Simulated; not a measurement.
# F2Mg2O2Pd, PBE with spin-orbit coupling: a self-consistent calculation at fixed positions

Program: an electronic-structure code (development build), plane waves with its own PAW datasets. The cell is a known structure type with other elements put in, then strained and with its atoms displaced. It was generated, and needn't be a real material.

## Input

Lengths are in Å, energies in eV and positions fractional. Keys for the starting density, mixing and convergence are left out.

```yaml
crystal:
  lattice:
    - [0.008125, 3.617844, 0.003605]
    - [3.637366, 0.008125, 0.006922]
    - [1.811002, 1.806869, -6.145911]
  atoms:
    - { symbol: F, position: [0.740863, 0.23762, 0.496012] }
    - { symbol: F, position: [0.273652, 0.750215, 0.51608] }
    - { symbol: Mg, position: [0.359655, 0.361194, 0.269692] }
    - { symbol: Mg, position: [0.651456, 0.640092, 0.733522] }
    - { symbol: O, position: [0.486843, 0.013332, 0.012717] }
    - { symbol: O, position: [0.986626, 0.510014, 0.996036] }
    - { symbol: Pd, position: [0.995836, 0.024637, 0.996522], spin: 1, spin_axis: [0.27204, 0.27142, -0.92321] }
kpoints:
  mp_grid: { grid: [5, 5, 3], shift: [0.5, 0.5, 0.0] }
magnetization:
  noncollinear: true
  spin_orbit: true
scf:
  occupations: { method: gaussian, width: 0.1032 }
hamiltonian:
  pseudopotentials: { kind: paw_fr }
  xc: pbe
basis:
  ecutwfc: 420
```

## Result

- Free energy: -13575.6845 eV per cell, -1939.3835 eV per atom (its zero depends on the PAW datasets)
- Energy extrapolated to zero smearing: -13575.6845 eV per cell
- Valence electrons: 64
- k-points at the start of the run: 75
- Spin: spinor wavefunctions, with every site's spin moment under 0.01 μB

Electrons near each atom are the smooth valence density's integral over a sphere (radii in Å: F 0.96, Mg 1.40, O 0.95, Pd 1.40). The spheres may overlap, only waves up to 11 Å⁻¹ are summed, and the values aren't ionic charges.

| Atom | Electrons |
|---|---|
| F 1 | 6.71 |
| F 2 | 6.71 |
| Mg 3 | 8.77 |
| Mg 4 | 8.81 |
| O 5 | 5.91 |
| O 6 | 5.92 |
| Pd 7 | 19.00 |

Long-wave Fourier components of the smooth valence density, as its integral over the cell times exp(-iG·r), in electrons:

| h k l | d, Å | Re | Im |
|---|---|---|---|
| 0 0 1 | 6.151 | 12.0 | 0.57 |
| 0 1 0 | 3.492 | 3.59 | -2.02 |
| 0 1 1 | 3.485 | 1.11 | -2.17 |
| 1 0 0 | 3.473 | 2.53 | 0.71 |
| 1 0 1 | 3.469 | 4.00 | 1.49 |
| 0 0 2 | 3.076 | 18.0 | -0.57 |
| 0 1 -1 | 2.726 | 22.0 | -1.42 |
| 0 1 2 | 2.716 | 22.8 | -2.44 |
| 1 0 -1 | 2.716 | 22.5 | -0.71 |
| 1 0 2 | 2.710 | 18.5 | 1.37 |
| 1 1 1 | 2.571 | 5.38 | -1.15 |
| 1 -1 0 | 2.559 | 5.26 | 0.99 |
| 1 1 0 | 2.375 | 8.37 | -1.25 |
| 1 1 2 | 2.369 | 10.9 | -1.21 |

This state isn't known to be the ground state.
